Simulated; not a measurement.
# O2Bi2F3Ca2, r2SCAN: a self-consistent calculation at fixed positions

Program: an electronic-structure code (development build), plane waves with its own PAW datasets. The cell is a crystal's, with a point defect. It was generated, and needn't be a real material.

## Input

Lengths are in Å, energies in eV and positions fractional. Keys for the starting density, mixing and convergence are left out.

```yaml
crystal:
  lattice:
    - [2.74794, 2.734056, 0.033398]
    - [2.734754, -2.720871, 0.012893]
    - [-0.11737, -0.05199, -14.028419]
  atoms:
    - { symbol: O, position: [0.280129, 0.19672, 0.003875] }
    - { symbol: O, position: [0.740863, 0.771125, 0.9954] }
    - { symbol: Bi, position: [0.318537, 0.721446, 0.904187] }
    - { symbol: Bi, position: [0.754656, 0.232494, 0.100512] }
    - { symbol: F, position: [0.239616, 0.221794, 0.48686] }
    - { symbol: F, position: [0.772292, 0.755205, 0.495023] }
    - { symbol: Ca, position: [0.275636, 0.751282, 0.597041] }
    - { symbol: Ca, position: [0.729294, 0.265161, 0.401358] }
    - { symbol: F, position: [0.221929, 0.635926, 0.246105] }
kpoints:
  mp_grid: { grid: [5, 5, 2], shift: [0.0, 0.0, 0.0] }
magnetization:
  spin_polarized: false
scf:
  occupations: { method: fermi_dirac, width: 0.0347 }
  lower_state_search: "off"
hamiltonian:
  pseudopotentials: { kind: paw }
  xc: r2scan
basis:
  ecutwfc: 500
```

## Result

- Free energy: -32035.2300 eV per cell, -3559.4700 eV per atom (its zero depends on the PAW datasets)
- Energy extrapolated to zero smearing: -32035.2193 eV per cell
- Valence electrons: 83
- k-points at the start of the run: 26
- Spin: not polarised

Electrons near each atom are the smooth valence density's integral over a sphere (radii in Å: O 0.95, Bi 1.40, F 0.96, Ca 1.40). The spheres may overlap, only waves up to 11 Å⁻¹ are summed, and the values aren't ionic charges.

| Atom | Electrons |
|---|---|
| O 1 | 5.62 |
| O 2 | 5.67 |
| Bi 3 | 12.71 |
| Bi 4 | 12.57 |
| F 5 | 6.76 |
| F 6 | 6.76 |
| Ca 7 | 8.31 |
| Ca 8 | 8.36 |
| F 9 | 6.61 |

Long-wave Fourier components of the smooth valence density, as its integral over the cell times exp(-iG·r), in electrons:

| h k l | d, Å | Re | Im |
|---|---|---|---|
| 0 0 1 | 14.027 | 6.16 | -8.10 |
| 0 0 2 | 7.013 | 32.1 | 0.96 |
| 0 0 3 | 4.676 | -4.54 | 4.73 |
| 1 0 0 | 3.876 | -4.58 | -5.08 |
| 0 1 0 | 3.858 | -1.71 | 4.89 |
| 1 0 -1 | 3.752 | -15.2 | 4.17 |
| 0 1 -1 | 3.726 | 14.9 | -2.42 |
| 1 0 1 | 3.720 | 7.26 | -3.14 |
| 0 1 1 | 3.713 | -13.2 | 3.08 |
| 0 0 4 | 3.507 | 3.56 | 4.05 |
| 1 0 -2 | 3.417 | -7.32 | 9.00 |
| 0 1 -2 | 3.389 | 11.5 | -0.79 |
| 0 1 2 | 3.371 | 2.13 | -6.12 |
| 1 0 2 | 3.368 | 1.62 | 2.20 |

This state isn't known to be the ground state.
